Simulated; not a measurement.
# O7Ba2Cu3Pr, a composed functional: a self-consistent calculation at fixed positions

Program: an electronic-structure code (development build), plane waves with its own PAW datasets. The cell matches entry 1534701 of the Crystallography Open Database, at 0.986 times its volume per atom.

## Input

Lengths are in Å, energies in eV and positions fractional. Keys for the starting density, mixing and convergence are left out.

```yaml
crystal:
  lattice:
    - [3.84659593, 0.0, 0.0]
    - [0.0, 3.91177729, 0.0]
    - [0.0, 0.0, 11.6679612]
  atoms:
    - { symbol: O, position: [0.0, 0.0, 0.1581] }
    - { symbol: O, position: [0.0, 0.0, 0.8419] }
    - { symbol: O, position: [0.5, 0.0, 0.3739] }
    - { symbol: O, position: [0.5, 0.0, 0.6261] }
    - { symbol: Ba, position: [0.5, 0.5, 0.188] }
    - { symbol: Ba, position: [0.5, 0.5, 0.812] }
    - { symbol: Cu, position: [0.0, 0.0, 0.0] }
    - { symbol: O, position: [0.0, 0.5, 0.0] }
    - { symbol: Pr, position: [0.5, 0.5, 0.5] }
    - { symbol: O, position: [0.0, 0.5, 0.3726] }
    - { symbol: O, position: [0.0, 0.5, 0.6274] }
    - { symbol: Cu, position: [0.0, 0.0, 0.3485] }
    - { symbol: Cu, position: [0.0, 0.0, 0.6515] }
kpoints:
  mp_grid: { grid: [5, 5, 2], shift: [0.5, 0.5, 0.0] }
magnetization:
  spin_polarized: false
scf:
  occupations: { method: methfessel_paxton, width: 0.0262 }
  lower_state_search: "off"
hamiltonian:
  pseudopotentials: { kind: paw }
  xc:
    exchange: { pbe: { weight: 1.0, kappa: 1.032, mu: 0.1409 } }
    correlation: lda
basis:
  ecutwfc: 420
```

## Result

- Free energy: -42654.4106 eV per cell, -3281.1085 eV per atom (its zero depends on the PAW datasets)
- Energy extrapolated to zero smearing: -42654.4108 eV per cell
- Valence electrons: 132
- k-points at the start of the run: 18
- Spin: not polarised

Electrons near each atom are the smooth valence density's integral over a sphere (radii in Å: O 0.95, Ba 1.40, Cu 1.40, Pr 1.40). The spheres may overlap, only waves up to 11 Å⁻¹ are summed, and the values aren't ionic charges.

| Atom | Electrons |
|---|---|
| O 1 | 5.67 |
| O 2 | 5.67 |
| O 3 | 5.70 |
| O 4 | 5.70 |
| Ba 5 | 7.42 |
| Ba 6 | 7.42 |
| Cu 7 | 19.36 |
| O 8 | 5.62 |
| Pr 9 | 10.46 |
| O 10 | 5.70 |
| O 11 | 5.70 |
| Cu 12 | 19.14 |
| Cu 13 | 19.14 |

Long-wave Fourier components of the smooth valence density, as its integral over the cell times exp(-iG·r), in electrons:

| h k l | d, Å | Re | Im |
|---|---|---|---|
| 0 0 1 | 11.668 | -12.2 | 0.00 |
| 0 0 2 | 5.834 | 6.22 | 0.00 |
| 0 1 0 | 3.912 | 35.1 | 0.00 |
| 0 0 3 | 3.889 | 39.2 | 0.00 |
| 1 0 0 | 3.847 | 45.6 | 0.00 |
| 0 1 1 | 3.709 | 1.36 | 0.00 |
| 0 1 -1 | 3.709 | 1.36 | 0.00 |
| 1 0 1 | 3.653 | 11.6 | 0.00 |
| 1 0 -1 | 3.653 | 11.6 | 0.00 |
| 0 1 2 | 3.249 | -3.92 | 0.00 |
| 0 1 -2 | 3.249 | -3.92 | 0.00 |
| 1 0 2 | 3.211 | 5.28 | 0.00 |
| 1 0 -2 | 3.211 | 5.28 | 0.00 |
| 0 0 4 | 2.917 | -22.1 | 0.00 |

This state isn't known to be the ground state.
